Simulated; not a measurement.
# CdIn2Te4, r2SCAN: a self-consistent calculation at fixed positions

Program: an electronic-structure code (development build), plane waves with its own PAW datasets. The cell matches entry 1537379 of the Crystallography Open Database, at 0.974 times its volume per atom.

## Input

Lengths are in Å, energies in eV and positions fractional. Keys for the starting density, mixing and convergence are left out.

```yaml
crystal:
  lattice:
    - [0.0, 6.149816, 0.0]
    - [6.149816, 0.0, 0.0]
    - [3.074908, 3.074908, -6.145356]
  atoms:
    - { symbol: Cd, position: [0.0, 0.0, 0.0] }
    - { symbol: In, position: [0.5, 0.5, 0.0] }
    - { symbol: In, position: [0.75, 0.25, 0.5] }
    - { symbol: Te, position: [0.37, 0.39, 0.74] }
    - { symbol: Te, position: [0.61, 0.11, 0.26] }
    - { symbol: Te, position: [0.89, 0.87, 0.74] }
    - { symbol: Te, position: [0.13, 0.63, 0.26] }
kpoints:
  mp_grid: { grid: [4, 4, 3], shift: [0.5, 0.5, 0.5] }
magnetization:
  spin_polarized: false
scf:
  occupations: { method: fermi_dirac }
  lower_state_search: "off"
hamiltonian:
  pseudopotentials: { kind: paw }
  xc: r2scan
basis:
  ecutwfc: 500
```

## Result

- Free energy: -47474.0269 eV per cell, -6782.0038 eV per atom (its zero depends on the PAW datasets)
- Energy extrapolated to zero smearing: -47474.0269 eV per cell
- Valence electrons: 110
- k-points at the start of the run: 24
- Spin: not polarised

Electrons near each atom are the smooth valence density's integral over a sphere (radii in Å: Cd 1.40, In 1.40, Te 1.40). The spheres may overlap, only waves up to 11 Å⁻¹ are summed, and the values aren't ionic charges.

| Atom | Electrons |
|---|---|
| Cd 1 | 18.88 |
| In 2 | 11.57 |
| In 3 | 11.57 |
| Te 4 | 14.25 |
| Te 5 | 14.25 |
| Te 6 | 14.25 |
| Te 7 | 14.25 |

Long-wave Fourier components of the smooth valence density, as its integral over the cell times exp(-iG·r), in electrons:

| h k l | d, Å | Re | Im |
|---|---|---|---|
| 0 0 1 | 6.145 | 14.4 | 0.00 |
| 0 1 0 | 5.500 | 6.77 | -8.16 |
| 0 1 1 | 5.500 | 6.77 | 8.16 |
| 1 0 0 | 5.500 | 6.77 | 8.16 |
| 1 0 1 | 5.500 | 6.77 | -8.16 |
| 1 1 1 | 4.349 | 15.9 | 0.00 |
| 1 -1 0 | 4.349 | 15.9 | 0.00 |
| 1 1 0 | 3.550 | 32.0 | 42.8 |
| 1 -1 1 | 3.550 | 32.0 | 42.8 |
| 1 -1 -1 | 3.550 | 32.0 | -42.8 |
| 1 1 2 | 3.550 | 32.0 | -42.8 |
| 0 1 -1 | 3.410 | 6.24 | 9.85 |
| 1 0 -1 | 3.410 | 6.24 | -9.85 |
| 0 1 2 | 3.410 | 6.24 | -9.85 |

This state isn't known to be the ground state.
